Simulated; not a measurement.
# Ti2Cu2Li2O8, PBE +U: a self-consistent calculation at fixed positions

Program: an electronic-structure code (development build), plane waves with its own PAW datasets. The cell is a known structure type with other elements put in, at an estimated volume. It was generated, and needn't be a real material.

## Input

Lengths are in Å, energies in eV and positions fractional. Keys for the starting density, mixing and convergence are left out.

```yaml
crystal:
  lattice:
    - [0.0, 5.76796266, 0.0]
    - [5.61110504, 0.0, 0.0]
    - [2.80555252, 2.88398133, -4.34334559]
  atoms:
    - { symbol: Ti, position: [0.625, 0.375, 0.25] }
    - { symbol: Ti, position: [0.375, 0.625, 0.75] }
    - { symbol: Cu, position: [0.0, 0.0, 0.0] }
    - { symbol: Cu, position: [0.5, 0.0, 0.0] }
    - { symbol: Li, position: [0.0, 0.0, 0.5] }
    - { symbol: Li, position: [0.0, 0.5, 0.5] }
    - { symbol: O, position: [0.25, 0.25, 0.5] }
    - { symbol: O, position: [0.75, 0.25, 0.5] }
    - { symbol: O, position: [0.75, 0.75, 0.5] }
    - { symbol: O, position: [0.25, 0.75, 0.5] }
    - { symbol: O, position: [0.25, 0.25, 0.0] }
    - { symbol: O, position: [0.25, 0.75, 0.0] }
    - { symbol: O, position: [0.75, 0.25, 0.0] }
    - { symbol: O, position: [0.75, 0.75, 0.0] }
kpoints:
  mp_grid: { grid: [4, 4, 4], shift: [0.0, 0.0, 0.0] }
magnetization:
  spin_polarized: true
scf:
  occupations: { method: fermi_dirac }
hamiltonian:
  pseudopotentials: { kind: paw }
  xc: pbe
  hubbard:
    projectors: all-electron-ortho-atomic
    sites: [{ species: Ti, l: d, u_eff: 1.53 }]
basis:
  ecutwfc: 420
```

## Result

- Free energy: -23200.6657 eV per cell, -1657.1904 eV per atom (its zero depends on the PAW datasets)
- Energy extrapolated to zero smearing: -23200.5870 eV per cell
- Valence electrons: 116
- k-points at the start of the run: 36 (the crystal's symmetry wasn't imposed)
- Spin: collinear
- Total spin moment of the cell: about 3.6 μB

Electrons near each atom are the smooth valence density's integral over a sphere (radii in Å: Ti 1.40, Cu 1.40, Li 1.40, O 0.95). The spheres may overlap, only waves up to 11 Å⁻¹ are summed, and the values aren't ionic charges. The spin moments are the program's own, from other spheres that don't overlap.

| Atom | Electrons | Spin moment, μB |
|---|---|---|
| Ti 1 | 12.80 | 0.01 |
| Ti 2 | 12.80 | 0.01 |
| Cu 3 | 18.79 | 0.81 |
| Cu 4 | 18.79 | 0.81 |
| Li 5 | 3.59 | 0.00 |
| Li 6 | 3.59 | 0.00 |
| O 7 | 5.67 | 0.20 |
| O 8 | 5.67 | 0.20 |
| O 9 | 5.67 | 0.20 |
| O 10 | 5.67 | 0.20 |
| O 11 | 5.74 | 0.21 |
| O 12 | 5.74 | 0.21 |
| O 13 | 5.74 | 0.21 |
| O 14 | 5.74 | 0.21 |

Long-wave Fourier components of the smooth valence density, as its integral over the cell times exp(-iG·r), in electrons:

| h k l | d, Å | Re | Im |
|---|---|---|---|
| 1 0 0 | 4.805 | -8.57 | 0.00 |
| 1 0 1 | 4.805 | 8.57 | 0.00 |
| 0 1 0 | 4.713 | 20.1 | 0.00 |
| 0 1 1 | 4.713 | 20.1 | 0.00 |
| 0 0 1 | 4.343 | 27.8 | 0.00 |
| 1 1 0 | 2.951 | 14.2 | 0.00 |
| 1 1 2 | 2.951 | -14.2 | 0.00 |
| 1 -1 1 | 2.951 | -14.2 | 0.00 |
| 1 -1 -1 | 2.951 | 14.2 | 0.00 |
| 2 0 1 | 2.884 | 10.5 | 0.00 |
| 0 2 1 | 2.806 | 37.8 | 0.00 |
| 1 0 2 | 2.588 | 12.6 | 0.00 |
| 1 0 -1 | 2.588 | -12.6 | 0.00 |
| 0 1 2 | 2.573 | 35.8 | 0.00 |

This state isn't known to be the ground state.
